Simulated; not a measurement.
# Be4C2, PBEsol: a self-consistent calculation at fixed positions

Program: an electronic-structure code (development build), plane waves with its own PAW datasets. The cell is a slab in vacuum. It was generated, and needn't be a real material.

## Input

Lengths are in Å, energies in eV and positions fractional. Keys for the starting density, mixing and convergence are left out.

```yaml
crystal:
  lattice:
    - [2.808733, 0.0, 0.0]
    - [0.001258, 2.924237, 0.0]
    - [0.0, 0.0, 17.748418]
  atoms:
    - { symbol: Be, position: [0.000355, 0.037208, 0.151619] }
    - { symbol: Be, position: [0.529971, 0.535247, 0.144912] }
    - { symbol: Be, position: [0.54355, 0.015242, 0.054304] }
    - { symbol: Be, position: [0.958078, 0.579818, 0.24241] }
    - { symbol: C, position: [0.528672, 0.016371, 0.227251] }
    - { symbol: C, position: [0.05406, 0.504571, 0.077185] }
kpoints:
  mp_grid: { grid: [6, 6, 1], shift: [0.5, 0.5, 0.0] }
magnetization:
  spin_polarized: false
scf:
  occupations: { method: fermi_dirac, width: 0.1471 }
  lower_state_search: "off"
hamiltonian:
  pseudopotentials: { kind: paw }
  xc: pbesol
basis:
  ecutwfc: 420
```

## Result

- Free energy: -850.6829 eV per cell, -141.7805 eV per atom (its zero depends on the PAW datasets)
- Energy extrapolated to zero smearing: -850.6601 eV per cell
- Valence electrons: 16
- k-points at the start of the run: 18
- Spin: not polarised

Electrons near each atom are the smooth valence density's integral over a sphere (radii in Å: Be 1.31, C 1.06). The spheres may overlap, only waves up to 11 Å⁻¹ are summed, and the values aren't ionic charges.

| Atom | Electrons |
|---|---|
| Be 1 | 3.24 |
| Be 2 | 3.31 |
| Be 3 | 2.11 |
| Be 4 | 2.35 |
| C 5 | 3.82 |
| C 6 | 3.88 |

Long-wave Fourier components of the smooth valence density, as its integral over the cell times exp(-iG·r), in electrons:

| h k l | d, Å | Re | Im |
|---|---|---|---|
| 0 0 1 | 17.748 | 8.27 | -11.4 |
| 0 0 2 | 8.874 | -2.90 | -8.83 |
| 0 0 3 | 5.916 | -3.36 | -1.12 |
| 0 0 4 | 4.437 | 0.87 | -0.82 |
| 0 0 5 | 3.550 | -0.30 | -3.85 |
| 0 0 6 | 2.958 | -3.84 | -2.29 |
| 0 1 0 | 2.924 | 0.02 | 0.04 |
| 0 1 1 | 2.885 | -1.46 | -1.04 |
| 0 1 -1 | 2.885 | -1.51 | 1.07 |
| 1 0 0 | 2.809 | -0.05 | 0.02 |
| 0 1 2 | 2.777 | -2.91 | 1.06 |
| 0 1 -2 | 2.777 | -2.92 | -1.05 |
| 1 0 1 | 2.774 | 1.65 | 0.54 |
| 1 0 -1 | 2.774 | 0.97 | -1.42 |

This state isn't known to be the ground state.
